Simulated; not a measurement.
# K2Cl2O6, a composed functional: a self-consistent calculation at fixed positions

Program: an electronic-structure code (development build), plane waves with its own PAW datasets. The cell is strained, with displaced atoms. It was generated, and needn't be a real material.

## Input

Lengths are in Å, energies in eV and positions fractional. Keys for the starting density, mixing and convergence are left out.

```yaml
crystal:
  lattice:
    - [4.668879, -0.032723, -0.103777]
    - [-0.039353, 5.563608, 0.010724]
    - [2.065739, -0.00278, 6.605502]
  atoms:
    - { symbol: K, position: [0.619463, 0.240505, 0.726242] }
    - { symbol: K, position: [0.37093, 0.726783, 0.289123] }
    - { symbol: Cl, position: [0.938238, 0.246134, 0.185062] }
    - { symbol: Cl, position: [0.020748, 0.755403, 0.846007] }
    - { symbol: O, position: [0.278602, 0.26472, 0.102862] }
    - { symbol: O, position: [0.724857, 0.755835, 0.893301] }
    - { symbol: O, position: [0.860104, 0.449404, 0.285658] }
    - { symbol: O, position: [0.147489, 0.000292, 0.715451] }
    - { symbol: O, position: [0.224449, 0.550881, 0.709645] }
    - { symbol: O, position: [0.841685, 0.032687, 0.300217] }
kpoints:
  mp_grid: { grid: [3, 2, 2], shift: [0, 0, 0] }
magnetization:
  spin_polarized: false
scf:
  occupations: { method: fermi_dirac, width: 0.1096 }
hamiltonian:
  pseudopotentials: { kind: paw }
  xc: { preset: r2scan0, exx: 0.231 }
basis:
  ecutwfc: 500
```

## Result

The hybrid ran on the mesh above. Its free energy and density were then corrected to a 4×3×3 mesh, by adding the change that an r2SCAN run showed between the two meshes.

- Free energy: -8649.6322 eV per cell, -864.9632 eV per atom (its zero depends on the PAW datasets)
- Valence electrons: 68
- k-points at the start of the run: 8
- Spin: not polarised

Electrons near each atom are the smooth valence density's integral over a sphere (radii in Å: K 1.40, Cl 1.28, O 0.95). The spheres may overlap, only waves up to 11 Å⁻¹ are summed, and the values aren't ionic charges.

| Atom | Electrons |
|---|---|
| K 1 | 7.85 |
| K 2 | 7.81 |
| Cl 3 | 10.00 |
| Cl 4 | 8.84 |
| O 5 | 5.87 |
| O 6 | 6.20 |
| O 7 | 6.24 |
| O 8 | 5.71 |
| O 9 | 5.72 |
| O 10 | 6.04 |

Long-wave Fourier components of the smooth valence density, as the integral over the cell of the density times exp(-iG·r), in electrons:

| h k l | d, Å | Re | Im |
|---|---|---|---|
| 0 0 1 | 6.650 | 5.93 | -0.11 |
| 0 1 0 | 5.563 | -0.10 | -1.33 |
| 1 0 0 | 4.487 | 8.15 | -0.29 |
| 1 0 1 | 4.315 | 6.35 | -1.87 |
| 0 1 1 | 4.274 | -6.14 | 2.27 |
| 0 1 -1 | 4.260 | 5.47 | -1.79 |
| 1 -1 0 | 3.517 | -1.53 | 3.30 |
| 1 1 0 | 3.468 | 6.37 | 1.93 |
| 1 -1 1 | 3.429 | 23.3 | 1.35 |
| 1 1 1 | 3.390 | -23.6 | 1.22 |
| 0 0 2 | 3.325 | -27.8 | 2.18 |
| 1 0 -1 | 3.317 | -2.67 | 2.75 |
| 1 0 2 | 3.116 | -16.2 | 1.53 |
| 1 -1 -1 | 2.865 | -4.45 | -4.49 |

This state isn't known to be the ground state.
